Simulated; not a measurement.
# PrAg, a composed functional: a self-consistent calculation at fixed positions

Program: an electronic-structure code (development build), plane waves with its own PAW datasets. The cell is a known structure type with other elements put in, at an estimated volume. It was generated, and needn't be a real material.

## Input

Lengths are in Å, energies in eV and positions fractional. Keys for the starting density, mixing and convergence are left out.

```yaml
crystal:
  lattice:
    - [3.678316, 0.0, 0.0]
    - [0.0, 3.678316, 0.0]
    - [0.0, 0.0, 3.678316]
  atoms:
    - { symbol: Pr, position: [0.0, 0.0, 0.0] }
    - { symbol: Ag, position: [0.5, 0.5, 0.5] }
kpoints:
  mp_grid: { grid: [3, 3, 3], shift: [0, 0, 0] }
magnetization:
  spin_polarized: false
scf:
  occupations: { method: fermi_dirac, width: 0.0177 }
hamiltonian:
  pseudopotentials: { kind: paw }
  xc: { preset: r2scan0, exx: 0.085 }
basis:
  ecutwfc: 500
```

## Result

The hybrid ran on the mesh above. Its free energy and density were then corrected to a 5×5×5 mesh, by adding the change that an r2SCAN run showed between the two meshes.

- Free energy: -14550.3813 eV per cell, -7275.1907 eV per atom (its zero depends on the PAW datasets)
- Valence electrons: 32
- Spin: not polarised

Electrons near each atom are the smooth valence density's integral over a sphere (radii in Å: Pr 1.40, Ag 1.40). The spheres may overlap, only waves up to 11 Å⁻¹ are summed, and the values aren't ionic charges.

| Atom | Electrons |
|---|---|
| Pr 1 | 10.41 |
| Ag 2 | 18.18 |

Long-wave Fourier components of the smooth valence density, as its integral over the cell times exp(-iG·r), in electrons:

| h k l | d, Å | Re | Im |
|---|---|---|---|
| 0 0 1 | 3.678 | -7.28 | 0.00 |
| 0 1 0 | 3.678 | -7.28 | 0.00 |
| 1 0 0 | 3.678 | -7.27 | 0.00 |
| 0 1 1 | 2.601 | 15.6 | 0.00 |
| 0 1 -1 | 2.601 | 15.7 | 0.00 |
| 1 0 1 | 2.601 | 15.7 | 0.00 |
| 1 0 -1 | 2.601 | 15.6 | 0.00 |
| 1 1 0 | 2.601 | 15.7 | 0.00 |
| 1 -1 0 | 2.601 | 15.6 | 0.00 |
| 1 1 1 | 2.124 | -5.99 | 0.00 |
| 1 1 -1 | 2.124 | -6.00 | 0.00 |
| 1 -1 1 | 2.124 | -6.00 | 0.00 |
| 1 -1 -1 | 2.124 | -5.93 | 0.00 |
| 0 0 2 | 1.839 | 9.14 | 0.00 |

A later search on this cell and these settings reached a state 21 meV per atom lower, so the state above isn't the ground state.
